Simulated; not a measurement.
# H6Sb2O6, r2SCAN: a self-consistent calculation at fixed positions

Program: an electronic-structure code (development build), plane waves with its own PAW datasets. The cell is a known structure type with other elements put in, at an estimated volume. It was generated, and needn't be a real material.

## Input

Lengths are in Å, energies in eV and positions fractional. Keys for the starting density, mixing and convergence are left out.

```yaml
crystal:
  lattice:
    - [0.0, 3.164351, 0.0]
    - [5.387628, -1.582176, 0.0]
    - [-0.816167, 1.582176, -8.521087]
  atoms:
    - { symbol: H, position: [0.11994, 0.79659, 0.55671] }
    - { symbol: H, position: [0.88006, 0.20341, 0.44329] }
    - { symbol: H, position: [0.34264, 0.89186, 0.20658] }
    - { symbol: H, position: [0.65736, 0.10814, 0.79342] }
    - { symbol: H, position: [0.8723, 0.64608, 0.90148] }
    - { symbol: H, position: [0.1277, 0.35392, 0.09852] }
    - { symbol: Sb, position: [0.38204, 0.44508, 0.681] }
    - { symbol: Sb, position: [0.61796, 0.55492, 0.319] }
    - { symbol: O, position: [0.3132, 0.0343, 0.4079] }
    - { symbol: O, position: [0.6868, 0.9657, 0.5921] }
    - { symbol: O, position: [0.3341, 0.6851, 0.0169] }
    - { symbol: O, position: [0.6659, 0.3149, 0.9831] }
    - { symbol: O, position: [0.9355, 0.064, 0.193] }
    - { symbol: O, position: [0.0645, 0.936, 0.807] }
kpoints:
  mp_grid: { grid: [6, 4, 2], shift: [0.5, 0.0, 0.0] }
magnetization:
  spin_polarized: false
scf:
  occupations: { method: fermi_dirac }
  lower_state_search: "off"
hamiltonian:
  pseudopotentials: { kind: paw }
  xc: r2scan
basis:
  ecutwfc: 500
```

## Result

- Free energy: -16472.6903 eV per cell, -1176.6207 eV per atom (its zero depends on the PAW datasets)
- Energy extrapolated to zero smearing: -16472.5023 eV per cell
- Valence electrons: 72
- k-points at the start of the run: 24
- Spin: not polarised

Electrons near each atom are the smooth valence density's integral over a sphere (radii in Å: H 0.66, Sb 1.40, O 0.95). The spheres may overlap, only waves up to 11 Å⁻¹ are summed, and the values aren't ionic charges.

| Atom | Electrons |
|---|---|
| H 1 | 0.39 |
| H 2 | 0.39 |
| H 3 | 0.37 |
| H 4 | 0.37 |
| H 5 | 0.37 |
| H 6 | 0.37 |
| Sb 7 | 12.68 |
| Sb 8 | 12.68 |
| O 9 | 5.32 |
| O 10 | 5.32 |
| O 11 | 5.27 |
| O 12 | 5.27 |
| O 13 | 5.28 |
| O 14 | 5.28 |

Long-wave Fourier components of the smooth valence density, as its integral over the cell times exp(-iG·r), in electrons:

| h k l | d, Å | Re | Im |
|---|---|---|---|
| 0 0 1 | 8.521 | -5.22 | 0.00 |
| 0 1 0 | 5.363 | -5.63 | 0.00 |
| 0 1 -1 | 4.748 | -3.68 | 0.00 |
| 0 1 1 | 4.356 | 1.42 | 0.00 |
| 0 0 2 | 4.261 | -7.20 | 0.00 |
| 0 1 -2 | 3.503 | 8.02 | 0.00 |
| 0 1 2 | 3.191 | 0.94 | 0.00 |
| 1 0 0 | 3.002 | -11.6 | 0.00 |
| 1 -1 1 | 3.002 | -11.6 | 0.00 |
| 1 0 1 | 2.974 | 13.9 | 0.00 |
| 1 -1 0 | 2.974 | 13.9 | 0.00 |
| 0 0 3 | 2.840 | 16.7 | 0.00 |
| 1 0 -1 | 2.708 | -1.19 | 0.00 |
| 1 -1 2 | 2.708 | -1.19 | 0.00 |

This state isn't known to be the ground state.
